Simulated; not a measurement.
# Ni2Nd3N3B2, PBE: a self-consistent calculation at fixed positions

Program: an electronic-structure code (development build), plane waves with its own PAW datasets. The cell is a known structure type with other elements put in, then strained and with its atoms displaced. It was generated, and needn't be a real material.

## Input

Lengths are in Å, energies in eV and positions fractional. Keys for the starting density, mixing and convergence are left out.

```yaml
crystal:
  lattice:
    - [0.016605, 3.568893, 0.026779]
    - [3.585815, 0.016605, -0.046267]
    - [1.929405, 1.718552, -9.872555]
  atoms:
    - { symbol: Ni, position: [0.251654, 0.750935, 0.498767] }
    - { symbol: Ni, position: [0.769868, 0.273055, 0.49493] }
    - { symbol: Nd, position: [0.653069, 0.613142, 0.744533] }
    - { symbol: Nd, position: [0.347577, 0.380953, 0.245731] }
    - { symbol: "N", position: [0.146405, 0.14283, 0.739428] }
    - { symbol: "N", position: [0.8642, 0.884758, 0.263365] }
    - { symbol: "N", position: [0.487171, 0.467415, 0.004968] }
    - { symbol: Nd, position: [0.008771, 0.983874, 0.008249] }
    - { symbol: B, position: [0.250435, 0.214122, 0.552137] }
    - { symbol: B, position: [0.773761, 0.789852, 0.449259] }
kpoints:
  mp_grid: { grid: [5, 5, 2], shift: [0.5, 0.0, 0.0] }
magnetization:
  spin_polarized: false
scf:
  occupations: { method: fermi_dirac }
  lower_state_search: "off"
hamiltonian:
  pseudopotentials: { kind: paw }
  xc: pbe
basis:
  ecutwfc: 420
```

## Result

- Free energy: -35138.9139 eV per cell, -3513.8914 eV per atom (its zero depends on the PAW datasets)
- Energy extrapolated to zero smearing: -35138.1736 eV per cell
- Valence electrons: 99
- k-points at the start of the run: 26
- Spin: not polarised

Electrons near each atom are the smooth valence density's integral over a sphere (radii in Å: Ni 1.38, Nd 1.40, N 1.02, B 1.15). The spheres may overlap, only waves up to 11 Å⁻¹ are summed, and the values aren't ionic charges.

| Atom | Electrons |
|---|---|
| Ni 1 | 18.97 |
| Ni 2 | 18.97 |
| Nd 3 | 11.63 |
| Nd 4 | 11.70 |
| N 5 | 4.75 |
| N 6 | 4.78 |
| N 7 | 4.78 |
| Nd 8 | 11.63 |
| B 9 | 3.56 |
| B 10 | 3.70 |

Long-wave Fourier components of the smooth valence density, as its integral over the cell times exp(-iG·r), in electrons:

| h k l | d, Å | Re | Im |
|---|---|---|---|
| 0 0 1 | 9.860 | -23.3 | -1.49 |
| 0 0 2 | 4.930 | 21.2 | -1.23 |
| 0 1 1 | 3.543 | 0.68 | -1.41 |
| 1 0 0 | 3.521 | 1.71 | -1.03 |
| 0 1 0 | 3.511 | -3.67 | -0.54 |
| 1 0 1 | 3.502 | -3.83 | -1.65 |
| 0 0 3 | 3.287 | -17.5 | -3.18 |
| 0 1 2 | 3.182 | 5.91 | 0.98 |
| 1 0 -1 | 3.156 | 5.94 | -0.42 |
| 1 0 2 | 3.116 | 5.32 | -0.30 |
| 0 1 -1 | 3.113 | 7.78 | 0.31 |
| 0 1 3 | 2.688 | 8.67 | 0.50 |
| 1 0 -2 | 2.666 | 9.01 | -0.83 |
| 1 0 3 | 2.626 | 8.34 | -0.23 |

This state isn't known to be the ground state.
